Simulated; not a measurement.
# Mn4Ni16P12As, PBE: a self-consistent calculation at fixed positions

Program: an electronic-structure code (development build), plane waves with its own PAW datasets. The cell is a crystal's, with a point defect. It was generated, and needn't be a real material.

## Input

Lengths are in Å, energies in eV and positions fractional. Keys for the starting density, mixing and convergence are left out.

```yaml
crystal:
  lattice:
    - [5.366393, -0.069992, -6.462516]
    - [-0.025969, 5.661172, 0.034654]
    - [5.441349, 0.018053, 6.52152]
  atoms:
    - { symbol: Mn, position: [0.117204, 0.268165, 0.141995] }
    - { symbol: Mn, position: [0.616444, 0.251537, 0.631703] }
    - { symbol: Mn, position: [0.398476, 0.761916, 0.373643] }
    - { symbol: Mn, position: [0.892419, 0.756843, 0.859266] }
    - { symbol: Ni, position: [0.399518, 0.020124, 0.069995] }
    - { symbol: Ni, position: [0.906706, 0.008313, 0.581343] }
    - { symbol: Ni, position: [0.399298, 0.496076, 0.054529] }
    - { symbol: Ni, position: [0.926598, 0.509827, 0.595659] }
    - { symbol: Ni, position: [0.186036, 0.510592, 0.840841] }
    - { symbol: Ni, position: [0.675377, 0.499261, 0.34232] }
    - { symbol: Ni, position: [0.149456, 0.006587, 0.839174] }
    - { symbol: Ni, position: [0.672721, 0.028929, 0.330052] }
    - { symbol: Ni, position: [0.3249, 0.985682, 0.641214] }
    - { symbol: Ni, position: [0.831729, 0.976817, 0.145611] }
    - { symbol: Ni, position: [0.335692, 0.492266, 0.657641] }
    - { symbol: Ni, position: [0.830411, 0.535805, 0.167576] }
    - { symbol: Ni, position: [0.082501, 0.513096, 0.413483] }
    - { symbol: Ni, position: [0.598657, 0.513238, 0.923093] }
    - { symbol: Ni, position: [0.091154, 0.967083, 0.424218] }
    - { symbol: Ni, position: [0.606426, 0.993208, 0.932625] }
    - { symbol: P, position: [0.464948, 0.247897, 0.301857] }
    - { symbol: P, position: [0.966299, 0.246148, 0.800127] }
    - { symbol: P, position: [0.207468, 0.749684, 0.035917] }
    - { symbol: P, position: [0.690842, 0.770461, 0.553825] }
    - { symbol: P, position: [0.035605, 0.732495, 0.193522] }
    - { symbol: P, position: [0.549817, 0.767249, 0.714949] }
    - { symbol: P, position: [0.297085, 0.257699, 0.450192] }
    - { symbol: P, position: [0.801054, 0.280606, 0.963442] }
    - { symbol: P, position: [0.405574, 0.248307, 0.857979] }
    - { symbol: P, position: [0.89074, 0.260758, 0.382009] }
    - { symbol: P, position: [0.117729, 0.724683, 0.625473] }
    - { symbol: P, position: [0.630549, 0.767231, 0.136543] }
    - { symbol: As, position: [0.669542, 0.246528, 0.133796] }
kpoints:
  mp_grid: { grid: [2, 3, 2], shift: [0.0, 0.5, 0.5] }
magnetization:
  spin_polarized: false
scf:
  occupations: { method: fermi_dirac, width: 0.023 }
  lower_state_search: "off"
hamiltonian:
  pseudopotentials: { kind: paw }
  xc: pbe
total_charge: 1
basis:
  ecutwfc: 420
```

## Result

- Free energy: -122962.7393 eV per cell, -3726.1436 eV per atom (its zero depends on the PAW datasets)
- Energy extrapolated to zero smearing: -122962.6963 eV per cell
- Valence electrons: 422
- k-points at the start of the run: 6
- Spin: not polarised

Electrons near each atom are the smooth valence density's integral over a sphere (radii in Å: Mn 1.40, Ni 1.38, P 1.39, As 1.40). The spheres may overlap, only waves up to 11 Å⁻¹ are summed, and the values aren't ionic charges.

| Atom | Electrons |
|---|---|
| Mn 1 | 14.02 |
| Mn 2 | 14.03 |
| Mn 3 | 14.04 |
| Mn 4 | 14.12 |
| Ni 5 | 18.27 |
| Ni 6 | 18.23 |
| Ni 7 | 18.33 |
| Ni 8 | 18.40 |
| Ni 9 | 18.41 |
| Ni 10 | 18.50 |
| Ni 11 | 18.21 |
| Ni 12 | 18.81 |
| Ni 13 | 18.15 |
| Ni 14 | 18.91 |
| Ni 15 | 18.33 |
| Ni 16 | 19.13 |
| Ni 17 | 18.53 |
| Ni 18 | 18.62 |
| Ni 19 | 18.17 |
| Ni 20 | 18.70 |
| P 21 | 5.31 |
| P 22 | 5.19 |
| P 23 | 5.37 |
| P 24 | 5.14 |
| P 25 | 5.40 |
| P 26 | 5.25 |
| P 27 | 5.17 |
| P 28 | 5.79 |
| P 29 | 5.39 |
| P 30 | 5.43 |
| P 31 | 5.85 |
| P 32 | 5.76 |
| As 33 | 16.15 |

Long-wave Fourier components of the smooth valence density, as its integral over the cell times exp(-iG·r), in electrons:

| h k l | d, Å | Re | Im |
|---|---|---|---|
| 0 0 1 | 8.352 | 10.7 | -7.58 |
| 1 0 0 | 8.260 | -2.21 | 13.8 |
| 1 0 -1 | 6.491 | -85.8 | 5.64 |
| 0 1 0 | 5.661 | -0.90 | -4.48 |
| 1 0 1 | 5.403 | 7.43 | 15.8 |
| 1 -1 0 | 4.704 | -8.77 | -9.82 |
| 0 1 1 | 4.688 | -9.86 | -9.60 |
| 0 1 -1 | 4.684 | 8.19 | -6.06 |
| 1 1 0 | 4.636 | 8.47 | 18.7 |
| 1 -1 -1 | 4.294 | 10.4 | -10.1 |
| 1 1 -1 | 4.239 | 2.10 | 5.65 |
| 0 0 2 | 4.176 | 13.9 | -12.6 |
| 2 0 0 | 4.130 | -13.3 | -11.2 |
| 1 0 -2 | 4.033 | -18.9 | -11.2 |

This state isn't known to be the ground state.
